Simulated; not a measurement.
# O2S2La2Ru2, r2SCAN with spin-orbit coupling: a self-consistent calculation at fixed positions

Program: an electronic-structure code (development build), plane waves with its own PAW datasets. The cell is a known structure type with other elements put in, then strained and with its atoms displaced. It was generated, and needn't be a real material.

## Input

Lengths are in Å, energies in eV and positions fractional. Keys for the starting density, mixing and convergence are left out.

```yaml
crystal:
  lattice:
    - [3.980905, 0.016224, -0.006126]
    - [0.016224, 4.040486, -0.134297]
    - [-0.013057, -0.286234, 8.17225]
  atoms:
    - { symbol: O, position: [0.255357, 0.746253, 0.002071] }
    - { symbol: O, position: [0.746385, 0.256683, 0.000769] }
    - { symbol: S, position: [0.243919, 0.247012, 0.658045] }
    - { symbol: S, position: [0.757028, 0.741166, 0.33882] }
    - { symbol: La, position: [0.252116, 0.251226, 0.150416] }
    - { symbol: La, position: [0.744376, 0.738752, 0.850427] }
    - { symbol: Ru, position: [0.25555, 0.749694, 0.497719], spin: 2, spin_axis: [-0.0016, -0.035, 0.99939] }
    - { symbol: Ru, position: [0.749642, 0.243245, 0.502574], spin: 2, spin_axis: [-0.0016, -0.035, 0.99939] }
kpoints:
  mp_grid: { grid: [5, 5, 3], shift: [0.5, 0.0, 0.0] }
magnetization:
  noncollinear: true
  spin_orbit: true
scf:
  occupations: { method: fermi_dirac, width: 0.037 }
hamiltonian:
  pseudopotentials: { kind: paw_fr }
  xc: r2scan
basis:
  ecutwfc: 500
```

## Result

- Free energy: -27229.2330 eV per cell, -3403.6541 eV per atom (its zero depends on the PAW datasets)
- Energy extrapolated to zero smearing: -27229.2227 eV per cell
- Valence electrons: 78
- k-points at the start of the run: 75
- Spin: spinor wavefunctions, with every site's spin moment under 0.01 μB

Electrons near each atom are the smooth valence density's integral over a sphere (radii in Å: O 0.95, S 1.32, La 1.40, Ru 1.40). The spheres may overlap, only waves up to 11 Å⁻¹ are summed, and the values aren't ionic charges.

| Atom | Electrons |
|---|---|
| O 1 | 5.78 |
| O 2 | 5.77 |
| S 3 | 5.68 |
| S 4 | 5.65 |
| La 5 | 8.33 |
| La 6 | 8.32 |
| Ru 7 | 15.40 |
| Ru 8 | 15.40 |

Long-wave Fourier components of the smooth valence density, as its integral over the cell times exp(-iG·r), in electrons:

| h k l | d, Å | Re | Im |
|---|---|---|---|
| 0 0 1 | 8.158 | -12.8 | -0.17 |
| 0 0 2 | 4.079 | 27.6 | -0.29 |
| 0 1 0 | 4.033 | -0.49 | -0.01 |
| 1 0 0 | 3.981 | -0.72 | 0.00 |
| 0 1 -1 | 3.718 | 1.61 | 0.11 |
| 1 0 -1 | 3.582 | 3.07 | 0.17 |
| 1 0 1 | 3.574 | -3.40 | -0.04 |
| 0 1 1 | 3.521 | -3.35 | 0.01 |
| 0 1 -2 | 2.971 | 12.9 | 0.38 |
| 1 0 -2 | 2.853 | 10.1 | 0.03 |
| 1 0 2 | 2.845 | -11.3 | -0.10 |
| 1 1 0 | 2.845 | 15.2 | -0.50 |
| 1 -1 0 | 2.822 | -15.2 | 0.34 |
| 0 1 2 | 2.775 | -10.9 | -0.39 |

This state isn't known to be the ground state.
